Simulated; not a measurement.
# Au4Lu4, PBE: a self-consistent calculation at fixed positions

Program: an electronic-structure code (development build), plane waves with its own PAW datasets. The cell is strained, with displaced atoms. It was generated, and needn't be a real material.

## Input

Lengths are in Å, energies in eV and positions fractional. Keys for the starting density, mixing and convergence are left out.

```yaml
crystal:
  lattice:
    - [6.89648, 0.003148, 0.005013]
    - [0.003148, 6.906069, 0.008318]
    - [0.002507, 0.004159, 3.45135]
  atoms:
    - { symbol: Au, position: [0.993898, 0.987524, 0.963763] }
    - { symbol: Au, position: [0.007919, 0.506664, 0.069009] }
    - { symbol: Au, position: [0.485275, 0.98325, 0.973504] }
    - { symbol: Au, position: [0.485551, 0.493966, 0.076144] }
    - { symbol: Lu, position: [0.269455, 0.278468, 0.489346] }
    - { symbol: Lu, position: [0.264766, 0.726141, 0.490175] }
    - { symbol: Lu, position: [0.744415, 0.262596, 0.497597] }
    - { symbol: Lu, position: [0.731897, 0.789772, 0.413072] }
kpoints:
  mp_grid: { grid: [3, 3, 5], shift: [0.5, 0.0, 0.0] }
magnetization:
  spin_polarized: false
scf:
  occupations: { method: fermi_dirac }
  lower_state_search: "off"
hamiltonian:
  pseudopotentials: { kind: paw }
  xc: pbe
basis:
  ecutwfc: 420
```

## Result

- Free energy: -111532.0795 eV per cell, -13941.5099 eV per atom (its zero depends on the PAW datasets)
- Energy extrapolated to zero smearing: -111532.0180 eV per cell
- Valence electrons: 176
- k-points at the start of the run: 23
- Spin: not polarised

Electrons near each atom are the smooth valence density's integral over a sphere (radii in Å: Au 1.40, Lu 1.40). The spheres may overlap, only waves up to 11 Å⁻¹ are summed, and the values aren't ionic charges.

| Atom | Electrons |
|---|---|
| Au 1 | 17.92 |
| Au 2 | 17.99 |
| Au 3 | 18.04 |
| Au 4 | 18.17 |
| Lu 5 | 23.06 |
| Lu 6 | 23.07 |
| Lu 7 | 22.90 |
| Lu 8 | 23.04 |

Long-wave Fourier components of the smooth valence density, as its integral over the cell times exp(-iG·r), in electrons:

| h k l | d, Å | Re | Im |
|---|---|---|---|
| 0 1 0 | 6.906 | -3.74 | 2.72 |
| 1 0 0 | 6.896 | -8.17 | -3.26 |
| 1 1 0 | 4.882 | 1.22 | 11.7 |
| 1 -1 0 | 4.878 | -0.69 | 12.0 |
| 0 2 0 | 3.453 | -17.6 | 17.6 |
| 0 0 1 | 3.451 | -22.1 | -18.8 |
| 2 0 0 | 3.448 | -20.7 | 6.95 |
| 0 1 1 | 3.090 | 13.4 | 18.5 |
| 1 2 0 | 3.089 | -3.81 | -5.77 |
| 1 0 1 | 3.088 | 12.6 | 2.76 |
| 1 -2 0 | 3.087 | 16.1 | 1.99 |
| 2 1 0 | 3.086 | 6.09 | 2.81 |
| 1 0 -1 | 3.085 | -0.13 | -2.23 |
| 0 1 -1 | 3.084 | -2.64 | -8.45 |

This state isn't known to be the ground state.
